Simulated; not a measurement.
# I6PdPb2, PBE: a self-consistent calculation at fixed positions

Program: an electronic-structure code (development build), plane waves with its own PAW datasets. The cell is a slab in vacuum. It was generated, and needn't be a real material.

## Input

Lengths are in Å, energies in eV and positions fractional. Keys for the starting density, mixing and convergence are left out.

```yaml
crystal:
  lattice:
    - [7.34847, 0.0, 0.0]
    - [3.469257, -6.892348, 0.0]
    - [0.0, 0.0, 15.859514]
  atoms:
    - { symbol: I, position: [0.348786, 0.905718, 0.138304] }
    - { symbol: I, position: [0.884453, 0.371815, 0.142241] }
    - { symbol: I, position: [0.050302, 0.574503, 0.353417] }
    - { symbol: I, position: [0.526303, 0.102315, 0.358974] }
    - { symbol: I, position: [0.5244, 0.573957, 0.352993] }
    - { symbol: I, position: [0.875369, 0.907768, 0.144202] }
    - { symbol: Pd, position: [0.041547, 0.056417, 0.051793] }
    - { symbol: Pb, position: [0.355379, 0.407616, 0.148138] }
    - { symbol: Pb, position: [0.041841, 0.088224, 0.353578] }
kpoints:
  mp_grid: { grid: [3, 3, 1], shift: [0.0, 0.5, 0.0] }
magnetization:
  spin_polarized: false
scf:
  occupations: { method: fermi_dirac }
  lower_state_search: "off"
hamiltonian:
  pseudopotentials: { kind: paw }
  xc: pbe
basis:
  ecutwfc: 420
```

## Result

- Free energy: -75861.7368 eV per cell, -8429.0819 eV per atom (its zero depends on the PAW datasets)
- Energy extrapolated to zero smearing: -75861.6089 eV per cell
- Valence electrons: 148
- k-points at the start of the run: 5
- Spin: not polarised

Electrons near each atom are the smooth valence density's integral over a sphere (radii in Å: I 1.40, Pd 1.40, Pb 1.40). The spheres may overlap, only waves up to 11 Å⁻¹ are summed, and the values aren't ionic charges.

| Atom | Electrons |
|---|---|
| I 1 | 15.11 |
| I 2 | 15.06 |
| I 3 | 14.98 |
| I 4 | 15.01 |
| I 5 | 14.98 |
| I 6 | 15.09 |
| Pd 7 | 17.39 |
| Pb 8 | 11.65 |
| Pb 9 | 11.64 |

Long-wave Fourier components of the smooth valence density, as its integral over the cell times exp(-iG·r), in electrons:

| h k l | d, Å | Re | Im |
|---|---|---|---|
| 0 0 1 | 15.860 | 17.3 | -106 |
| 0 0 2 | 7.930 | -14.8 | -10.5 |
| 0 1 0 | 6.892 | 15.3 | -7.90 |
| 1 0 0 | 6.564 | 17.4 | -7.91 |
| 1 1 0 | 6.404 | 15.2 | -8.70 |
| 0 1 1 | 6.321 | 16.9 | -8.25 |
| 0 1 -1 | 6.321 | 24.0 | -0.01 |
| 1 0 1 | 6.065 | 17.1 | -9.31 |
| 1 0 -1 | 6.065 | 25.5 | 3.80 |
| 1 1 1 | 5.938 | 12.9 | -20.8 |
| 1 1 -1 | 5.938 | 17.0 | -8.71 |
| 0 0 3 | 5.287 | 9.73 | -56.7 |
| 0 1 2 | 5.202 | 11.4 | -21.5 |
| 0 1 -2 | 5.202 | 15.5 | 14.2 |

This state isn't known to be the ground state.
